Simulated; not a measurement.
# ZnPd3, r2SCAN: a self-consistent calculation at fixed positions

Program: an electronic-structure code (development build), plane waves with its own PAW datasets. The cell is a known structure type with other elements put in, at an estimated volume. It was generated, and needn't be a real material.

## Input

Lengths are in Å, energies in eV and positions fractional. Keys for the starting density, mixing and convergence are left out.

```yaml
crystal:
  lattice:
    - [3.769647, 0.0, 0.0]
    - [0.0, 3.769647, 0.0]
    - [0.0, 0.0, 3.769647]
  atoms:
    - { symbol: Zn, position: [0.0, 0.0, 0.0] }
    - { symbol: Pd, position: [0.0, 0.5, 0.5] }
    - { symbol: Pd, position: [0.5, 0.0, 0.5] }
    - { symbol: Pd, position: [0.5, 0.5, 0.0] }
kpoints:
  mp_grid: { grid: [5, 5, 5], shift: [0.5, 0.5, 0.5] }
magnetization:
  spin_polarized: false
scf:
  occupations: { method: fermi_dirac }
  lower_state_search: "off"
hamiltonian:
  pseudopotentials: { kind: paw }
  xc: r2scan
basis:
  ecutwfc: 500
```

## Result

- Free energy: -24283.9898 eV per cell, -6070.9974 eV per atom (its zero depends on the PAW datasets)
- Energy extrapolated to zero smearing: -24283.9358 eV per cell
- Valence electrons: 66
- k-points at the start of the run: 10
- Spin: not polarised

Electrons near each atom are the smooth valence density's integral over a sphere (radii in Å: Zn 1.40, Pd 1.40). The spheres may overlap, only waves up to 11 Å⁻¹ are summed, and the values aren't ionic charges.

| Atom | Electrons |
|---|---|
| Zn 1 | 11.59 |
| Pd 2 | 17.59 |
| Pd 3 | 17.59 |
| Pd 4 | 17.59 |

Long-wave Fourier components of the smooth valence density, as its integral over the cell times exp(-iG·r), in electrons:

| h k l | d, Å | Re | Im |
|---|---|---|---|
| 0 0 1 | 3.770 | -4.13 | 0.00 |
| 0 1 0 | 3.770 | -4.13 | 0.00 |
| 1 0 0 | 3.770 | -4.13 | 0.00 |
| 0 1 1 | 2.666 | -2.66 | 0.00 |
| 0 1 -1 | 2.666 | -2.66 | 0.00 |
| 1 0 1 | 2.666 | -2.66 | 0.00 |
| 1 0 -1 | 2.666 | -2.66 | 0.00 |
| 1 1 0 | 2.666 | -2.66 | 0.00 |
| 1 -1 0 | 2.666 | -2.66 | 0.00 |
| 1 1 1 | 2.176 | 31.9 | 0.00 |
| 1 1 -1 | 2.176 | 31.9 | 0.00 |
| 1 -1 1 | 2.176 | 31.9 | 0.00 |
| 1 -1 -1 | 2.176 | 31.9 | 0.00 |
| 0 0 2 | 1.885 | 26.3 | 0.00 |

This state isn't known to be the ground state.
